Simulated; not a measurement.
# Ho2Bi2, PBE: a self-consistent calculation at fixed positions

Program: an electronic-structure code (development build), plane waves with its own PAW datasets. The cell is strained, with displaced atoms. It was generated, and needn't be a real material.

## Input

Lengths are in Å, energies in eV and positions fractional. Keys for the starting density, mixing and convergence are left out.

```yaml
crystal:
  lattice:
    - [-6.459489, 3.30078, 3.065599]
    - [3.219765, -0.018818, 3.064457]
    - [3.138359, 3.055421, 0.062588]
  atoms:
    - { symbol: Ho, position: [0.980095, 0.95523, 0.004531], spin: 4.0 }
    - { symbol: Ho, position: [0.478599, 0.527979, 0.486787], spin: -4.0 }
    - { symbol: Bi, position: [0.250075, 0.806907, 0.688545], spin: 0.0 }
    - { symbol: Bi, position: [0.760375, 0.226635, 0.252632], spin: 0.0 }
kpoints:
  mp_grid: { grid: [3, 5, 5], shift: [0.0, 0.5, 0.0] }
magnetization:
  spin_polarized: true
scf:
  occupations: { method: fermi_dirac }
hamiltonian:
  pseudopotentials: { kind: paw }
  xc: pbe
basis:
  ecutwfc: 420
```

## Result

- Free energy: -47434.4328 eV per cell, -11858.6082 eV per atom (its zero depends on the PAW datasets)
- Energy extrapolated to zero smearing: -47434.3418 eV per cell
- Valence electrons: 72
- k-points at the start of the run: 38
- Spin: collinear
- Total spin moment of the cell: about 0.0 μB

Electrons near each atom are the smooth valence density's integral over a sphere (radii in Å: Ho 1.40, Bi 1.40). The spheres may overlap, only waves up to 11 Å⁻¹ are summed, and the values aren't ionic charges. The spin moments are the program's own, from other spheres that don't overlap.

| Atom | Electrons | Spin moment, μB |
|---|---|---|
| Ho 1 | 18.89 | 3.64 |
| Ho 2 | 18.86 | -3.62 |
| Bi 3 | 13.11 | -0.01 |
| Bi 4 | 13.11 | 0.01 |

Long-wave Fourier components of the smooth valence density, as its integral over the cell times exp(-iG·r), in electrons:

| h k l | d, Å | Re | Im |
|---|---|---|---|
| 1 0 0 | 7.361 | 0.90 | -0.20 |
| 1 -1 -1 | 3.813 | -1.37 | -5.31 |
| 0 1 0 | 3.692 | 4.46 | 6.42 |
| 0 0 1 | 3.686 | -3.77 | -2.41 |
| 2 0 0 | 3.680 | 10.2 | 9.10 |
| 1 -1 0 | 3.628 | 11.0 | 0.94 |
| 0 1 1 | 3.606 | 10.7 | 0.87 |
| 1 0 -1 | 3.507 | 11.6 | 7.00 |
| 2 -1 -1 | 3.202 | 43.9 | 2.49 |
| 1 0 1 | 3.118 | 43.1 | 6.74 |
| 1 1 0 | 3.048 | 41.6 | 2.64 |
| 2 -1 0 | 2.942 | -3.54 | -6.37 |
| 1 1 1 | 2.863 | -0.63 | 4.30 |
| 2 0 -1 | 2.819 | 1.68 | 0.68 |

This state isn't known to be the ground state. An open f shell has many self-consistent states, and a run often ends in a higher one.
